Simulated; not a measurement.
# O4K2F2S2, PBE: a self-consistent calculation at fixed positions

Program: an electronic-structure code (development build), plane waves with its own PAW datasets. The cell is strained, with displaced atoms. It was generated, and needn't be a real material.

## Input

Lengths are in Å, energies in eV and positions fractional. Keys for the starting density, mixing and convergence are left out.

```yaml
crystal:
  lattice:
    - [7.103437, -0.027408, 0.030429]
    - [-0.022294, 5.728566, 0.038415]
    - [-1.427936, 0.035681, 4.483833]
  atoms:
    - { symbol: O, position: [0.685221, 0.025658, 0.338963] }
    - { symbol: O, position: [0.285904, 0.536473, 0.649122] }
    - { symbol: O, position: [0.298126, 0.946778, 0.660394] }
    - { symbol: O, position: [0.68791, 0.470038, 0.351126] }
    - { symbol: K, position: [0.28601, 0.214044, 0.111099] }
    - { symbol: K, position: [0.690616, 0.796068, 0.879728] }
    - { symbol: F, position: [0.881494, 0.237601, 0.802816] }
    - { symbol: F, position: [0.092117, 0.728858, 0.222765] }
    - { symbol: S, position: [0.820492, 0.213486, 0.441404] }
    - { symbol: S, position: [0.169051, 0.757093, 0.588841] }
kpoints:
  mp_grid: { grid: [3, 3, 4], shift: [0.5, 0.0, 0.5] }
magnetization:
  spin_polarized: false
scf:
  occupations: { method: methfessel_paxton, width: 0.0294 }
  lower_state_search: "off"
hamiltonian:
  pseudopotentials: { kind: paw }
  xc: pbe
basis:
  ecutwfc: 420
```

## Result

- Free energy: -8766.7575 eV per cell, -876.6758 eV per atom (its zero depends on the PAW datasets)
- Energy extrapolated to zero smearing: -8766.7575 eV per cell
- Valence electrons: 68
- k-points at the start of the run: 18
- Spin: not polarised

Electrons near each atom are the smooth valence density's integral over a sphere (radii in Å: O 0.95, K 1.40, F 0.96, S 1.32). The spheres may overlap, only waves up to 11 Å⁻¹ are summed, and the values aren't ionic charges.

| Atom | Electrons |
|---|---|
| O 1 | 5.97 |
| O 2 | 5.88 |
| O 3 | 6.04 |
| O 4 | 5.59 |
| K 5 | 7.81 |
| K 6 | 7.83 |
| F 7 | 6.78 |
| F 8 | 6.78 |
| S 9 | 7.60 |
| S 10 | 8.57 |

Long-wave Fourier components of the smooth valence density, as its integral over the cell times exp(-iG·r), in electrons:

| h k l | d, Å | Re | Im |
|---|---|---|---|
| 1 0 0 | 6.778 | 2.98 | 0.20 |
| 0 1 0 | 5.728 | 4.24 | 1.19 |
| 0 0 1 | 4.490 | -5.93 | 0.68 |
| 1 0 -1 | 4.398 | -3.76 | 0.23 |
| 1 -1 0 | 4.382 | -7.70 | 1.89 |
| 1 1 0 | 4.368 | 5.22 | 1.88 |
| 0 1 1 | 3.557 | -0.58 | -0.39 |
| 1 -1 -1 | 3.514 | 24.1 | 2.24 |
| 0 1 -1 | 3.511 | 4.74 | -2.74 |
| 1 1 -1 | 3.463 | -23.2 | -3.66 |
| 2 0 0 | 3.389 | -24.3 | -3.15 |
| 1 0 1 | 3.314 | 4.37 | 0.29 |
| 2 0 -1 | 3.205 | 18.3 | 3.91 |
| 2 -1 0 | 2.921 | -18.8 | -0.46 |

This state isn't known to be the ground state.
